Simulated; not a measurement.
# La2Se2F2, a composed functional: a self-consistent calculation at fixed positions

Program: an electronic-structure code (development build), plane waves with its own PAW datasets. The cell is a known structure type with other elements put in, then strained and with its atoms displaced. It was generated, and needn't be a real material.

## Input

Lengths are in Å, energies in eV and positions fractional. Keys for the starting density, mixing and convergence are left out.

```yaml
crystal:
  lattice:
    - [4.255512, 0.049362, 0.030102]
    - [0.049362, 4.246647, -0.006414]
    - [0.052139, -0.01111, 7.389996]
  atoms:
    - { symbol: La, position: [0.298912, 0.243185, 0.242564] }
    - { symbol: La, position: [0.768311, 0.719741, 0.761423] }
    - { symbol: Se, position: [0.253614, 0.262359, 0.686863] }
    - { symbol: Se, position: [0.695038, 0.712146, 0.339699] }
    - { symbol: F, position: [0.771378, 0.225614, 0.999369] }
    - { symbol: F, position: [0.285802, 0.717555, 0.982541] }
kpoints:
  mp_grid: { grid: [3, 3, 1], shift: [0, 0, 0] }
magnetization:
  spin_polarized: false
scf:
  occupations: { method: methfessel_paxton, width: 0.2088 }
hamiltonian:
  pseudopotentials: { kind: paw }
  xc: { exchange: pbesol, correlation: pbesol, exx: { coeff: 0.164 } }
basis:
  ecutwfc: 420
```

## Result

The hybrid ran on the mesh above. Its free energy and density were then corrected to a 4×4×3 mesh, by adding the change that a PBEsol run showed between the two meshes.

- Free energy: -24842.2613 eV per cell, -4140.3769 eV per atom (its zero depends on the PAW datasets)
- Valence electrons: 68
- k-points at the start of the run: 5
- Spin: not polarised

Electrons near each atom are the smooth valence density's integral over a sphere (radii in Å: La 1.40, Se 1.40, F 0.96). The spheres may overlap, only waves up to 11 Å⁻¹ are summed, and the values aren't ionic charges.

| Atom | Electrons |
|---|---|
| La 1 | 8.04 |
| La 2 | 8.04 |
| Se 3 | 15.15 |
| Se 4 | 15.19 |
| F 5 | 6.68 |
| F 6 | 6.69 |

Long-wave Fourier components of the smooth valence density, as the integral over the cell of the density times exp(-iG·r), in electrons:

| h k l | d, Å | Re | Im |
|---|---|---|---|
| 0 0 1 | 7.389 | 0.77 | 1.95 |
| 1 0 0 | 4.254 | -6.52 | -0.44 |
| 0 1 0 | 4.246 | -5.37 | -0.50 |
| 1 0 1 | 3.710 | 13.3 | 4.29 |
| 0 0 2 | 3.695 | -12.6 | 3.95 |
| 0 1 -1 | 3.687 | -8.80 | -1.81 |
| 0 1 1 | 3.676 | 12.0 | -1.38 |
| 1 0 -1 | 3.664 | -9.75 | -6.50 |
| 1 1 0 | 3.041 | -17.0 | -4.26 |
| 1 -1 0 | 2.971 | 18.8 | 3.14 |
| 1 1 1 | 2.820 | 14.3 | 0.95 |
| 1 0 2 | 2.809 | -14.1 | 0.00 |
| 1 1 -1 | 2.804 | 23.5 | 4.44 |
| 0 1 -2 | 2.792 | 20.3 | 4.78 |

This state isn't known to be the ground state.
